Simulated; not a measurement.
# F2Zn2P2Te2, a composed functional: a self-consistent calculation at fixed positions

Program: an electronic-structure code (development build), plane waves with its own PAW datasets. The cell is a known structure type with other elements put in, at an estimated volume. It was generated, and needn't be a real material.

## Input

Lengths are in Å, energies in eV and positions fractional. Keys for the starting density, mixing and convergence are left out.

```yaml
crystal:
  lattice:
    - [4.114204, 0.0, 0.0]
    - [0.0, 4.114204, 0.0]
    - [0.0, 0.0, 9.361553]
  atoms:
    - { symbol: F, position: [0.25, 0.25, 0.33177] }
    - { symbol: F, position: [0.75, 0.75, 0.66823] }
    - { symbol: Zn, position: [0.25, 0.75, 0.0] }
    - { symbol: Zn, position: [0.75, 0.25, 0.0] }
    - { symbol: P, position: [0.75, 0.75, 0.1491] }
    - { symbol: P, position: [0.25, 0.25, 0.8509] }
    - { symbol: Te, position: [0.25, 0.75, 0.5] }
    - { symbol: Te, position: [0.75, 0.25, 0.5] }
kpoints:
  mp_grid: { grid: [3, 3, 1], shift: [0, 0, 0] }
magnetization:
  spin_polarized: false
scf:
  occupations: { method: methfessel_paxton, width: 0.0183 }
hamiltonian:
  pseudopotentials: { kind: paw }
  xc:
    exchange: pbe
    correlation: pbe
    exx: [{ coeff: 0.395, omega: 1.118 }, { coeff: 0.132 }]
basis:
  ecutwfc: 420
```

## Result

The hybrid ran on the mesh above. Its free energy and density were then corrected to a 5×5×2 mesh, by adding the change that a PBE run showed between the two meshes.

- Free energy: -23731.3675 eV per cell, -2966.4209 eV per atom (its zero depends on the PAW datasets)
- Valence electrons: 80
- k-points at the start of the run: 3
- Spin: not polarised

Electrons near each atom are the smooth valence density's integral over a sphere (radii in Å: F 0.96, Zn 1.40, P 1.39, Te 1.40). The spheres may overlap, only waves up to 11 Å⁻¹ are summed, and the values aren't ionic charges.

| Atom | Electrons |
|---|---|
| F 1 | 6.69 |
| F 2 | 6.69 |
| Zn 3 | 11.29 |
| Zn 4 | 11.29 |
| P 5 | 4.28 |
| P 6 | 4.28 |
| Te 7 | 13.83 |
| Te 8 | 13.83 |

Long-wave Fourier components of the smooth valence density, as its integral over the cell times exp(-iG·r), in electrons:

| h k l | d, Å | Re | Im |
|---|---|---|---|
| 0 0 1 | 9.362 | -8.26 | 0.00 |
| 0 0 2 | 4.681 | 36.2 | 0.00 |
| 0 1 1 | 3.767 | -6.45 | 0.00 |
| 0 1 -1 | 3.767 | 6.45 | 0.00 |
| 1 0 1 | 3.767 | -6.45 | 0.00 |
| 1 0 -1 | 3.767 | 6.45 | 0.00 |
| 0 0 3 | 3.120 | 5.52 | 0.00 |
| 0 1 2 | 3.090 | 13.0 | 0.00 |
| 0 1 -2 | 3.090 | -13.0 | 0.00 |
| 1 0 2 | 3.090 | 13.0 | 0.00 |
| 1 0 -2 | 3.090 | -13.0 | 0.00 |
| 1 1 0 | 2.909 | 20.4 | 0.00 |
| 1 -1 0 | 2.909 | -20.4 | 0.00 |
| 1 1 1 | 2.778 | 2.44 | 0.00 |

This state isn't known to be the ground state.
